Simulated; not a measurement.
# RuSr2H6, a composed functional: a self-consistent calculation at fixed positions

Program: an electronic-structure code (development build), plane waves with its own PAW datasets. The cell is strained, with displaced atoms. It was generated, and needn't be a real material.

## Input

Lengths are in Å, energies in eV and positions fractional. Keys for the starting density, mixing and convergence are left out.

```yaml
crystal:
  lattice:
    - [0.086267, 4.001954, 3.739372]
    - [3.755433, 0.012798, 3.812842]
    - [3.563296, 3.883287, 0.204934]
  atoms:
    - { symbol: Ru, position: [0.994142, 0.999185, 0.006598] }
    - { symbol: Sr, position: [0.249535, 0.251009, 0.246802] }
    - { symbol: Sr, position: [0.749894, 0.753656, 0.748728] }
    - { symbol: H, position: [0.775681, 0.231752, 0.223066] }
    - { symbol: H, position: [0.224073, 0.770742, 0.221028] }
    - { symbol: H, position: [0.226446, 0.768813, 0.781061] }
    - { symbol: H, position: [0.776541, 0.228171, 0.773889] }
    - { symbol: H, position: [0.219159, 0.228686, 0.772442] }
    - { symbol: H, position: [0.781047, 0.78491, 0.218025] }
kpoints:
  mp_grid: { grid: [4, 4, 5], shift: [0.0, 0.0, 0.5] }
magnetization:
  spin_polarized: false
scf:
  occupations: { method: gaussian, width: 0.0158 }
  lower_state_search: "off"
hamiltonian:
  pseudopotentials: { kind: paw }
  xc: { exchange: rpw86, correlation: pbe }
basis:
  ecutwfc: 420
```

## Result

- Free energy: -13186.3755 eV per cell, -1465.1528 eV per atom (its zero depends on the PAW datasets)
- Energy extrapolated to zero smearing: -13186.3755 eV per cell
- Valence electrons: 42
- k-points at the start of the run: 42
- Spin: not polarised

Electrons near each atom are the smooth valence density's integral over a sphere (radii in Å: Ru 1.40, Sr 1.40, H 0.66). The spheres may overlap, only waves up to 11 Å⁻¹ are summed, and the values aren't ionic charges.

| Atom | Electrons |
|---|---|
| Ru 1 | 15.85 |
| Sr 2 | 8.07 |
| Sr 3 | 8.07 |
| H 4 | 0.74 |
| H 5 | 0.71 |
| H 6 | 0.73 |
| H 7 | 0.71 |
| H 8 | 0.73 |
| H 9 | 0.77 |

Long-wave Fourier components of the smooth valence density, as its integral over the cell times exp(-iG·r), in electrons:

| h k l | d, Å | Re | Im |
|---|---|---|---|
| 1 1 1 | 4.433 | 13.4 | 0.00 |
| 0 1 0 | 4.416 | 13.5 | 0.05 |
| 1 0 0 | 4.280 | 13.3 | 0.46 |
| 0 0 1 | 4.109 | 13.1 | -0.50 |
| 1 0 1 | 3.933 | 1.60 | -0.26 |
| 1 1 0 | 3.664 | 1.65 | 0.70 |
| 0 1 1 | 3.607 | 1.62 | -0.38 |
| 2 1 1 | 2.731 | 15.8 | 0.32 |
| 1 -1 0 | 2.699 | 15.5 | 0.48 |
| 1 2 1 | 2.675 | 15.4 | 0.08 |
| 0 1 -1 | 2.634 | 15.0 | 0.30 |
| 1 1 2 | 2.619 | 14.9 | -0.21 |
| 1 0 -1 | 2.477 | 13.8 | 0.54 |
| 2 0 1 | 2.362 | 7.03 | 0.23 |

This state isn't known to be the ground state.
